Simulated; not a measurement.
# Hf4C4, a composed functional: a self-consistent calculation at fixed positions

Program: an electronic-structure code (development build), plane waves with its own PAW datasets. The cell is strained, with displaced atoms. It was generated, and needn't be a real material.

## Input

Lengths are in Å, energies in eV and positions fractional. Keys for the starting density, mixing and convergence are left out.

```yaml
crystal:
  lattice:
    - [-2.199985, -0.062596, 2.195868]
    - [2.167659, -4.54056, 2.288733]
    - [2.226914, 4.474623, 2.097605]
  atoms:
    - { symbol: Hf, position: [0.003602, 0.010174, 0.022084] }
    - { symbol: Hf, position: [0.980159, 0.479378, 0.479338] }
    - { symbol: Hf, position: [0.548453, 0.000601, 0.493938] }
    - { symbol: Hf, position: [0.503732, 0.506008, 0.991485] }
    - { symbol: C, position: [0.00271, 0.252166, 0.756759] }
    - { symbol: C, position: [0.997648, 0.754299, 0.269324] }
    - { symbol: C, position: [0.4678, 0.239253, 0.23028] }
    - { symbol: C, position: [0.476778, 0.74528, 0.744243] }
kpoints:
  mp_grid: { grid: [6, 4, 4], shift: [0.5, 0.0, 0.5] }
magnetization:
  spin_polarized: false
scf:
  occupations: { method: fermi_dirac, width: 0.0133 }
  lower_state_search: "off"
hamiltonian:
  pseudopotentials: { kind: paw }
  xc: { exchange: r2scan, correlation: pbe }
basis:
  ecutwfc: 500
```

## Result

- Free energy: -63937.1969 eV per cell, -7992.1496 eV per atom (its zero depends on the PAW datasets)
- Energy extrapolated to zero smearing: -63937.1968 eV per cell
- Valence electrons: 120
- k-points at the start of the run: 48
- Spin: not polarised

Electrons near each atom are the smooth valence density's integral over a sphere (radii in Å: Hf 1.40, C 1.06). The spheres may overlap, only waves up to 11 Å⁻¹ are summed, and the values aren't ionic charges.

| Atom | Electrons |
|---|---|
| Hf 1 | 24.82 |
| Hf 2 | 24.69 |
| Hf 3 | 24.77 |
| Hf 4 | 24.67 |
| C 5 | 4.17 |
| C 6 | 4.24 |
| C 7 | 4.36 |
| C 8 | 4.06 |

Long-wave Fourier components of the smooth valence density, as its integral over the cell times exp(-iG·r), in electrons:

| h k l | d, Å | Re | Im |
|---|---|---|---|
| 0 1 0 | 5.163 | 0.35 | -3.54 |
| 0 0 1 | 5.062 | -0.01 | -5.54 |
| 0 1 -1 | 4.504 | 0.06 | 3.84 |
| 1 0 0 | 3.107 | 0.77 | 6.71 |
| 0 1 1 | 3.104 | -0.92 | -1.13 |
| 0 2 -1 | 2.726 | 0.11 | -3.35 |
| 1 1 0 | 2.687 | 0.92 | -1.54 |
| 0 1 -2 | 2.681 | 0.56 | 6.62 |
| 1 0 -1 | 2.677 | -1.30 | -2.29 |
| 1 -1 0 | 2.638 | 0.86 | 5.65 |
| 1 0 1 | 2.619 | -0.66 | -11.2 |
| 1 1 -1 | 2.606 | 53.5 | -5.27 |
| 0 2 0 | 2.581 | 53.6 | 0.48 |
| 0 0 2 | 2.531 | 52.4 | 2.57 |

This state isn't known to be the ground state.
